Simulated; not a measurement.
# Cr2O2SiBr, r2SCAN0: a self-consistent calculation at fixed positions

Program: an electronic-structure code (development build), plane waves with its own PAW datasets. The cell is a crystal's, with a point defect. It was generated, and needn't be a real material.

## Input

Lengths are in Å, energies in eV and positions fractional. Keys for the starting density, mixing and convergence are left out.

```yaml
crystal:
  lattice:
    - [3.751026, 0.001929, -0.052641]
    - [0.001614, 3.114196, -0.010963]
    - [-0.113922, -0.028357, 8.124488]
  atoms:
    - { symbol: Cr, position: [0.225645, 0.264493, 0.090237], spin: 3.0 }
    - { symbol: Cr, position: [0.750171, 0.715084, 0.876723], spin: -3.0 }
    - { symbol: O, position: [0.236404, 0.732283, 0.9577], spin: 0.0 }
    - { symbol: O, position: [0.750431, 0.289085, 0.031372], spin: 0.0 }
    - { symbol: Si, position: [0.25028, 0.769892, 0.320073], spin: 0.0 }
    - { symbol: Br, position: [0.746934, 0.215993, 0.67394], spin: 0.0 }
kpoints:
  mp_grid: { grid: [3, 4, 1], shift: [0, 0, 0] }
magnetization:
  spin_polarized: true
scf:
  occupations: { method: gaussian, width: 0.0216 }
hamiltonian:
  pseudopotentials: { kind: paw }
  xc: r2scan0
basis:
  ecutwfc: 500
```

## Result

The hybrid ran on the mesh above. Its free energy and density were then corrected to a 5×6×3 mesh, by adding the change that an r2SCAN run showed between the two meshes.

- Free energy: -11329.9111 eV per cell, -1888.3185 eV per atom (its zero depends on the PAW datasets)
- Valence electrons: 51
- k-points at the start of the run: 7
- Spin: collinear
- Total spin moment of the cell: about -0.3 μB

Electrons near each atom are the smooth valence density's integral over a sphere (radii in Å: Cr 1.40, O 0.95, Si 1.40, Br 1.40). The spheres may overlap, only waves up to 11 Å⁻¹ are summed, and the values aren't ionic charges. The spin moments are the program's own, from other spheres that don't overlap.

| Atom | Electrons | Spin moment, μB |
|---|---|---|
| Cr 1 | 14.45 | 2.15 |
| Cr 2 | 14.27 | -2.30 |
| O 3 | 5.92 | 0.01 |
| O 4 | 5.92 | 0.00 |
| Si 5 | 2.98 | -0.11 |
| Br 6 | 6.40 | 0.00 |

Long-wave Fourier components of the smooth valence density, as its integral over the cell times exp(-iG·r), in electrons:

| h k l | d, Å | Re | Im |
|---|---|---|---|
| 0 0 1 | 8.122 | 27.3 | 4.93 |
| 0 0 2 | 4.061 | 10.2 | -0.47 |
| 1 0 0 | 3.750 | 2.00 | 2.33 |
| 1 0 -1 | 3.442 | 16.4 | -1.38 |
| 1 0 1 | 3.369 | -12.7 | -2.83 |
| 0 1 0 | 3.114 | -3.81 | -2.11 |
| 0 1 -1 | 2.914 | 5.98 | 0.02 |
| 0 1 1 | 2.901 | -13.9 | -0.84 |
| 1 0 -2 | 2.794 | 11.4 | -3.18 |
| 1 0 2 | 2.717 | -9.43 | -4.91 |
| 0 0 3 | 2.707 | 2.25 | -1.72 |
| 0 1 -2 | 2.480 | 18.5 | -1.36 |
| 0 1 2 | 2.463 | -22.1 | -3.79 |
| 1 1 0 | 2.397 | -6.18 | -2.04 |

This state isn't known to be the ground state. A hybrid can settle in a wrong state on a partly filled d or f shell, so these values are doubtful.
